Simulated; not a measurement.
# CuCd2Ti, a composed functional: a self-consistent calculation at fixed positions

Program: an electronic-structure code (development build), plane waves with its own PAW datasets. The cell is a known structure type with other elements put in, then strained and with its atoms displaced. It was generated, and needn't be a real material.

## Input

Lengths are in Å, energies in eV and positions fractional. Keys for the starting density, mixing and convergence are left out.

```yaml
crystal:
  lattice:
    - [3.816904, -0.02498, -0.083755]
    - [-0.02498, 4.053705, 0.039495]
    - [-0.081938, 0.038639, 4.043775]
  atoms:
    - { symbol: Cu, position: [0.985381, 0.993572, 0.990642] }
    - { symbol: Cd, position: [0.011958, 0.493369, 0.506122] }
    - { symbol: Cd, position: [0.498149, 0.037266, 0.490687] }
    - { symbol: Ti, position: [0.504198, 0.499947, 0.01422] }
kpoints:
  mp_grid: { grid: [5, 5, 5], shift: [0.5, 0.0, 0.0] }
magnetization:
  spin_polarized: false
scf:
  occupations: { method: fermi_dirac }
  lower_state_search: "off"
hamiltonian:
  pseudopotentials: { kind: paw }
  xc: { exchange: r2scan, correlation: pbe }
basis:
  ecutwfc: 500
```

## Result

- Free energy: -25669.4465 eV per cell, -6417.3616 eV per atom (its zero depends on the PAW datasets)
- Energy extrapolated to zero smearing: -25669.3737 eV per cell
- Valence electrons: 71
- k-points at the start of the run: 63
- Spin: not polarised

Electrons near each atom are the smooth valence density's integral over a sphere (radii in Å: Cu 1.40, Cd 1.40, Ti 1.40). The spheres may overlap, only waves up to 11 Å⁻¹ are summed, and the values aren't ionic charges.

| Atom | Electrons |
|---|---|
| Cu 1 | 18.64 |
| Cd 2 | 19.11 |
| Cd 3 | 19.10 |
| Ti 4 | 10.86 |

Long-wave Fourier components of the smooth valence density, as its integral over the cell times exp(-iG·r), in electrons:

| h k l | d, Å | Re | Im |
|---|---|---|---|
| 0 1 0 | 4.053 | 6.95 | -3.69 |
| 0 0 1 | 4.040 | -6.51 | -0.16 |
| 1 0 0 | 3.814 | 7.31 | 0.36 |
| 0 1 1 | 2.889 | 7.49 | 4.39 |
| 0 1 -1 | 2.835 | 7.86 | 3.90 |
| 1 0 -1 | 2.834 | 7.34 | -0.09 |
| 1 -1 0 | 2.795 | -4.26 | -1.09 |
| 1 1 0 | 2.761 | -4.44 | 4.92 |
| 1 0 1 | 2.717 | 7.24 | 5.16 |
| 1 -1 -1 | 2.347 | 40.2 | 1.45 |
| 1 1 -1 | 2.298 | 39.2 | -1.65 |
| 1 1 1 | 2.261 | 38.7 | -0.77 |
| 1 -1 1 | 2.253 | 38.2 | 2.27 |
| 0 2 0 | 2.026 | 34.1 | -2.51 |

This state isn't known to be the ground state.
